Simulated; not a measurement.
# AlRh6As4, a composed functional: a self-consistent calculation at fixed positions

Program: an electronic-structure code (development build), plane waves with its own PAW datasets. The cell is a known structure type with other elements put in, at an estimated volume. It was generated, and needn't be a real material.

## Input

Lengths are in Å, energies in eV and positions fractional. Keys for the starting density, mixing and convergence are left out.

```yaml
crystal:
  lattice:
    - [3.639433, 6.303683, 0.0]
    - [-3.639433, 6.303683, 0.0]
    - [0.0, 0.0, 3.615908]
  atoms:
    - { symbol: Al, position: [0.0, 0.0, 0.0] }
    - { symbol: Rh, position: [0.5346, 0.9308, 0.0] }
    - { symbol: Rh, position: [0.9308, 0.5346, 0.0] }
    - { symbol: Rh, position: [0.5346, 0.5346, 0.0] }
    - { symbol: Rh, position: [0.1939, 0.6122, 0.5] }
    - { symbol: Rh, position: [0.6122, 0.1939, 0.5] }
    - { symbol: Rh, position: [0.1939, 0.1939, 0.5] }
    - { symbol: As, position: [0.3333, 0.3334, 0.0] }
    - { symbol: As, position: [0.8133, 0.3734, 0.5] }
    - { symbol: As, position: [0.3734, 0.8133, 0.5] }
    - { symbol: As, position: [0.8133, 0.8133, 0.5] }
kpoints:
  mp_grid: { grid: [3, 3, 5], shift: [0.0, 0.0, 0.0] }
magnetization:
  spin_polarized: false
scf:
  occupations: { method: cold, width: 0.0182 }
  lower_state_search: "off"
hamiltonian:
  pseudopotentials: { kind: paw }
  xc: { exchange: { rpw86: 0.14, slater: 0.86 }, correlation: pbe }
basis:
  ecutwfc: 420
```

## Result

- Free energy: -57099.1811 eV per cell, -5190.8346 eV per atom (its zero depends on the PAW datasets)
- Energy extrapolated to zero smearing: -57099.1812 eV per cell
- Valence electrons: 165
- k-points at the start of the run: 12
- Spin: not polarised

Electrons near each atom are the smooth valence density's integral over a sphere (radii in Å: Al 1.40, Rh 1.40, As 1.40). The spheres may overlap, only waves up to 11 Å⁻¹ are summed, and the values aren't ionic charges.

| Atom | Electrons |
|---|---|
| Al 1 | 1.75 |
| Rh 2 | 16.45 |
| Rh 3 | 16.45 |
| Rh 4 | 16.45 |
| Rh 5 | 16.47 |
| Rh 6 | 16.48 |
| Rh 7 | 16.48 |
| As 8 | 14.63 |
| As 9 | 14.51 |
| As 10 | 14.51 |
| As 11 | 14.51 |

Long-wave Fourier components of the smooth valence density, as its integral over the cell times exp(-iG·r), in electrons:

| h k l | d, Å | Re | Im |
|---|---|---|---|
| 1 0 0 | 6.304 | -20.6 | -2.13 |
| 1 1 0 | 6.304 | -20.6 | 2.13 |
| 0 1 0 | 6.304 | -20.6 | -2.13 |
| 2 1 0 | 3.639 | -14.0 | 0.00 |
| 1 2 0 | 3.639 | -14.0 | -0.01 |
| 1 -1 0 | 3.639 | -14.0 | 0.01 |
| 0 0 1 | 3.616 | -21.4 | 0.00 |
| 2 0 0 | 3.152 | -7.13 | 7.60 |
| 2 2 0 | 3.152 | -7.13 | -7.60 |
| 0 2 0 | 3.152 | -7.12 | 7.60 |
| 1 0 1 | 3.136 | -16.2 | 2.54 |
| 1 0 -1 | 3.136 | -16.2 | 2.54 |
| 1 1 1 | 3.136 | -16.2 | -2.54 |
| 1 1 -1 | 3.136 | -16.2 | -2.54 |

This state isn't known to be the ground state.
